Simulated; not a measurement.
# F, PBE: a self-consistent calculation at fixed positions

Program: an electronic-structure code (development build), plane waves with its own PAW datasets. The system is an isolated atom, molecule or cluster in a periodic box.

## Input

Lengths are in Å, energies in eV and positions fractional. Keys for the starting density, mixing and convergence are left out.

```yaml
crystal:
  lattice:
    - [11.273118, 0.0, 0.0]
    - [0.0, 10.631442, 0.0]
    - [0.0, 0.0, 11.360821]
  atoms:
    - { symbol: F, position: [0.970951, 0.331344, 0.183417] }
kpoints:
  mp_grid: { grid: [1, 1, 1], shift: [0.0, 0.0, 0.0] }
magnetization:
  spin_polarized: false
scf:
  occupations: { method: fermi_dirac, width: 0.1161 }
  lower_state_search: "off"
hamiltonian:
  pseudopotentials: { kind: paw }
  xc: pbe
basis:
  ecutwfc: 420
```

## Result

- Free energy: -804.0735 eV per cell, -804.0735 eV per atom (its zero depends on the PAW datasets)
- Energy extrapolated to zero smearing: -803.9166 eV per cell
- Valence electrons: 7
- k-points at the start of the run: 1
- Spin: not polarised

Electrons near each atom are the smooth valence density's integral over a sphere (radii in Å: F 0.96). The spheres may overlap, only waves up to 11 Å⁻¹ are summed, and the values aren't ionic charges.

| Atom | Electrons |
|---|---|
| F 1 | 6.24 |

Long-wave Fourier components of the smooth valence density, as its integral over the cell times exp(-iG·r), in electrons:

| h k l | d, Å | Re | Im |
|---|---|---|---|
| 0 0 1 | 11.361 | 2.78 | -6.26 |
| 1 0 0 | 11.273 | 6.73 | 1.24 |
| 0 1 0 | 10.631 | -3.34 | -5.96 |
| 1 0 1 | 8.002 | 3.79 | -5.53 |
| 1 0 -1 | 8.002 | 1.57 | 6.52 |
| 0 1 1 | 7.763 | -6.66 | 0.62 |
| 0 1 -1 | 7.763 | 4.00 | -5.36 |
| 1 1 0 | 7.734 | -2.16 | -6.33 |
| 1 -1 0 | 7.734 | -4.27 | 5.14 |
| 1 1 1 | 6.394 | -6.52 | -0.59 |
| 1 1 -1 | 6.394 | 4.80 | -4.44 |
| 1 -1 1 | 6.394 | 2.90 | 5.87 |
| 1 -1 -1 | 6.394 | -6.30 | -1.78 |
| 0 0 2 | 5.680 | -4.31 | -4.77 |

This state isn't known to be the ground state.
